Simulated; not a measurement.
# H2O2Cl2, r2SCAN: a self-consistent calculation at fixed positions

Program: an electronic-structure code (development build), plane waves with its own PAW datasets. The cell is a known structure type with other elements put in, at an estimated volume. It was generated, and needn't be a real material.

## Input

Lengths are in Å, energies in eV and positions fractional. Keys for the starting density, mixing and convergence are left out.

```yaml
crystal:
  lattice:
    - [3.401283, 0.0, 0.0]
    - [0.0, 3.391888, 0.0]
    - [0.0, 0.0, 7.206587]
  atoms:
    - { symbol: H, position: [0.0, 0.5, 0.07] }
    - { symbol: H, position: [0.5, 0.0, 0.93] }
    - { symbol: O, position: [0.0, 0.0, 0.94] }
    - { symbol: O, position: [0.5, 0.5, 0.06] }
    - { symbol: Cl, position: [0.0, 0.0, 0.3] }
    - { symbol: Cl, position: [0.5, 0.5, 0.7] }
kpoints:
  mp_grid: { grid: [5, 5, 3], shift: [0.5, 0.0, 0.0] }
magnetization:
  spin_polarized: false
scf:
  occupations: { method: fermi_dirac }
  lower_state_search: "off"
hamiltonian:
  pseudopotentials: { kind: paw }
  xc: r2scan
basis:
  ecutwfc: 500
```

## Result

- Free energy: -3323.4901 eV per cell, -553.9150 eV per atom (its zero depends on the PAW datasets)
- Energy extrapolated to zero smearing: -3323.3388 eV per cell
- Valence electrons: 28
- k-points at the start of the run: 18
- Spin: not polarised

Electrons near each atom are the smooth valence density's integral over a sphere (radii in Å: H 0.66, O 0.95, Cl 1.28). The spheres may overlap, only waves up to 11 Å⁻¹ are summed, and the values aren't ionic charges.

| Atom | Electrons |
|---|---|
| H 1 | 0.34 |
| H 2 | 0.34 |
| O 3 | 5.25 |
| O 4 | 5.25 |
| Cl 5 | 5.87 |
| Cl 6 | 5.87 |

Long-wave Fourier components of the smooth valence density, as its integral over the cell times exp(-iG·r), in electrons:

| h k l | d, Å | Re | Im |
|---|---|---|---|
| 0 0 1 | 7.207 | 8.24 | 0.00 |
| 0 0 2 | 3.603 | 0.73 | 0.00 |
| 1 0 1 | 3.076 | 0.00 | -3.79 |
| 1 0 -1 | 3.076 | 0.00 | 3.79 |
| 0 1 1 | 3.069 | 0.00 | -3.04 |
| 0 1 -1 | 3.069 | 0.00 | 3.04 |
| 1 0 2 | 2.473 | 0.00 | 7.37 |
| 1 0 -2 | 2.473 | 0.00 | -7.37 |
| 0 1 2 | 2.470 | 0.00 | 8.35 |
| 0 1 -2 | 2.470 | 0.00 | -8.35 |
| 0 0 3 | 2.402 | 7.07 | 0.00 |
| 1 1 0 | 2.402 | 11.0 | 0.00 |
| 1 -1 0 | 2.402 | 11.0 | 0.00 |
| 1 1 1 | 2.279 | 4.56 | 0.00 |

This state isn't known to be the ground state.
